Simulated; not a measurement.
# Tb2Al4Si4, PBE: a self-consistent calculation at fixed positions

Program: an electronic-structure code (development build), plane waves with its own PAW datasets. The cell is strained, with displaced atoms. It was generated, and needn't be a real material.

## Input

Lengths are in Å, energies in eV and positions fractional. Keys for the starting density, mixing and convergence are left out.

```yaml
crystal:
  lattice:
    - [6.291946, 3.612682, 0.097199]
    - [-2.143533, 3.692734, -0.052921]
    - [0.118331, -0.028017, 6.674048]
  atoms:
    - { symbol: Tb, position: [0.996177, 0.000575, 0.998434] }
    - { symbol: Tb, position: [0.504028, 0.509587, 0.00948] }
    - { symbol: Al, position: [0.171543, 0.503279, 0.645912] }
    - { symbol: Al, position: [0.665876, 0.994427, 0.643587] }
    - { symbol: Al, position: [0.330712, 0.011503, 0.355287] }
    - { symbol: Al, position: [0.837646, 0.500441, 0.351419] }
    - { symbol: Si, position: [0.167155, 0.496462, 0.256829] }
    - { symbol: Si, position: [0.673905, 0.992933, 0.26268] }
    - { symbol: Si, position: [0.3316, 0.008736, 0.740079] }
    - { symbol: Si, position: [0.835573, 0.517643, 0.743847] }
kpoints:
  mp_grid: { grid: [3, 4, 3], shift: [0.5, 0.0, 0.5] }
magnetization:
  spin_polarized: false
scf:
  occupations: { method: fermi_dirac }
  lower_state_search: "off"
hamiltonian:
  pseudopotentials: { kind: paw }
  xc: pbe
basis:
  ecutwfc: 420
```

## Result

- Free energy: -24574.5457 eV per cell, -2457.4546 eV per atom (its zero depends on the PAW datasets)
- Energy extrapolated to zero smearing: -24573.6809 eV per cell
- Valence electrons: 66
- k-points at the start of the run: 19
- Spin: not polarised

Electrons near each atom are the smooth valence density's integral over a sphere (radii in Å: Tb 1.40, Al 1.40, Si 1.40). The spheres may overlap, only waves up to 11 Å⁻¹ are summed, and the values aren't ionic charges.

| Atom | Electrons |
|---|---|
| Tb 1 | 16.91 |
| Tb 2 | 16.89 |
| Al 3 | 2.13 |
| Al 4 | 2.13 |
| Al 5 | 2.12 |
| Al 6 | 2.15 |
| Si 7 | 3.49 |
| Si 8 | 3.50 |
| Si 9 | 3.47 |
| Si 10 | 3.46 |

Long-wave Fourier components of the smooth valence density, as its integral over the cell times exp(-iG·r), in electrons:

| h k l | d, Å | Re | Im |
|---|---|---|---|
| 1 0 0 | 7.253 | 0.22 | 0.79 |
| 0 0 1 | 6.671 | 27.6 | -0.86 |
| 1 0 1 | 4.976 | 0.25 | 1.72 |
| 1 0 -1 | 4.846 | -0.01 | -0.15 |
| 0 1 0 | 4.269 | 0.04 | 0.99 |
| 1 -1 0 | 3.686 | 21.7 | 0.79 |
| 1 1 0 | 3.672 | 20.8 | -0.67 |
| 0 1 -1 | 3.637 | 0.02 | -0.19 |
| 2 0 0 | 3.627 | 20.9 | 0.10 |
| 0 1 1 | 3.556 | -0.20 | 1.67 |
| 0 0 2 | 3.335 | 18.5 | -1.21 |
| 1 -1 1 | 3.275 | 28.9 | 0.17 |
| 1 1 -1 | 3.228 | 22.7 | -0.12 |
| 2 0 1 | 3.222 | 22.5 | -0.53 |

This state isn't known to be the ground state.
